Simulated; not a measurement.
# Cl2Sr3Ni5Co2, r2SCAN: a self-consistent calculation at fixed positions

Program: an electronic-structure code (development build), plane waves with its own PAW datasets. The cell is a known structure type with other elements put in, then strained and with its atoms displaced. It was generated, and needn't be a real material.

## Input

Lengths are in Å, energies in eV and positions fractional. Keys for the starting density, mixing and convergence are left out.

```yaml
crystal:
  lattice:
    - [-0.024288, 3.993396, 0.00849]
    - [4.050725, -0.024288, 0.021811]
    - [1.946296, 1.958505, -12.265007]
  atoms:
    - { symbol: Cl, position: [0.302257, 0.296548, 0.417537] }
    - { symbol: Cl, position: [0.703428, 0.729921, 0.584548] }
    - { symbol: Sr, position: [0.168112, 0.152481, 0.692214] }
    - { symbol: Sr, position: [0.841729, 0.837382, 0.303803] }
    - { symbol: Sr, position: [0.006606, 0.010048, 0.011105] }
    - { symbol: Ni, position: [0.510097, 0.464547, 0.003436], spin: 2.0 }
    - { symbol: Ni, position: [0.104723, 0.584549, 0.816465], spin: 2.0 }
    - { symbol: Ni, position: [0.585725, 0.09586, 0.819773], spin: 2.0 }
    - { symbol: Ni, position: [0.905248, 0.391967, 0.181883], spin: 2.0 }
    - { symbol: Ni, position: [0.38425, 0.916763, 0.175621], spin: 2.0 }
    - { symbol: Co, position: [0.413162, 0.422215, 0.163717], spin: 3.0 }
    - { symbol: Co, position: [0.582502, 0.600466, 0.842824], spin: 3.0 }
kpoints:
  mp_grid: { grid: [5, 5, 2], shift: [0.5, 0.0, 0.5] }
magnetization:
  spin_polarized: true
scf:
  occupations: { method: fermi_dirac }
hamiltonian:
  pseudopotentials: { kind: paw }
  xc: r2scan
basis:
  ecutwfc: 500
```

## Result

- Free energy: -52319.0722 eV per cell, -4359.9227 eV per atom (its zero depends on the PAW datasets)
- Energy extrapolated to zero smearing: -52319.0080 eV per cell
- Valence electrons: 168
- k-points at the start of the run: 25
- Spin: collinear
- Total spin moment of the cell: about 4.3 μB

Electrons near each atom are the smooth valence density's integral over a sphere (radii in Å: Cl 1.28, Sr 1.40, Ni 1.38, Co 1.39). The spheres may overlap, only waves up to 11 Å⁻¹ are summed, and the values aren't ionic charges. The spin moments are the program's own, from other spheres that don't overlap.

| Atom | Electrons | Spin moment, μB |
|---|---|---|
| Cl 1 | 6.22 | -0.03 |
| Cl 2 | 6.22 | -0.03 |
| Sr 3 | 8.34 | -0.04 |
| Sr 4 | 8.35 | -0.04 |
| Sr 5 | 8.27 | -0.03 |
| Ni 6 | 18.47 | 0.41 |
| Ni 7 | 18.37 | 0.54 |
| Ni 8 | 18.33 | 0.53 |
| Ni 9 | 18.50 | 0.52 |
| Ni 10 | 18.44 | 0.50 |
| Co 11 | 18.44 | 1.37 |
| Co 12 | 18.31 | 1.39 |

Long-wave Fourier components of the smooth valence density, as its integral over the cell times exp(-iG·r), in electrons:

| h k l | d, Å | Re | Im |
|---|---|---|---|
| 0 0 1 | 12.280 | 56.6 | -1.11 |
| 0 0 2 | 6.140 | -37.8 | -2.49 |
| 0 0 3 | 4.093 | -55.4 | -1.92 |
| 0 1 0 | 4.003 | -27.1 | -4.54 |
| 0 1 1 | 3.989 | -30.0 | -3.64 |
| 1 0 0 | 3.944 | -29.8 | -2.86 |
| 1 0 1 | 3.939 | -28.9 | -2.92 |
| 0 1 -1 | 3.646 | -11.7 | -3.68 |
| 0 1 2 | 3.615 | -15.8 | -4.36 |
| 1 0 -1 | 3.595 | -15.1 | 1.79 |
| 1 0 2 | 3.583 | -18.1 | 0.68 |
| 0 1 -2 | 3.142 | 7.88 | 0.08 |
| 0 1 3 | 3.108 | 4.29 | -3.05 |
| 1 0 -2 | 3.105 | 5.87 | 4.75 |

This state isn't known to be the ground state.
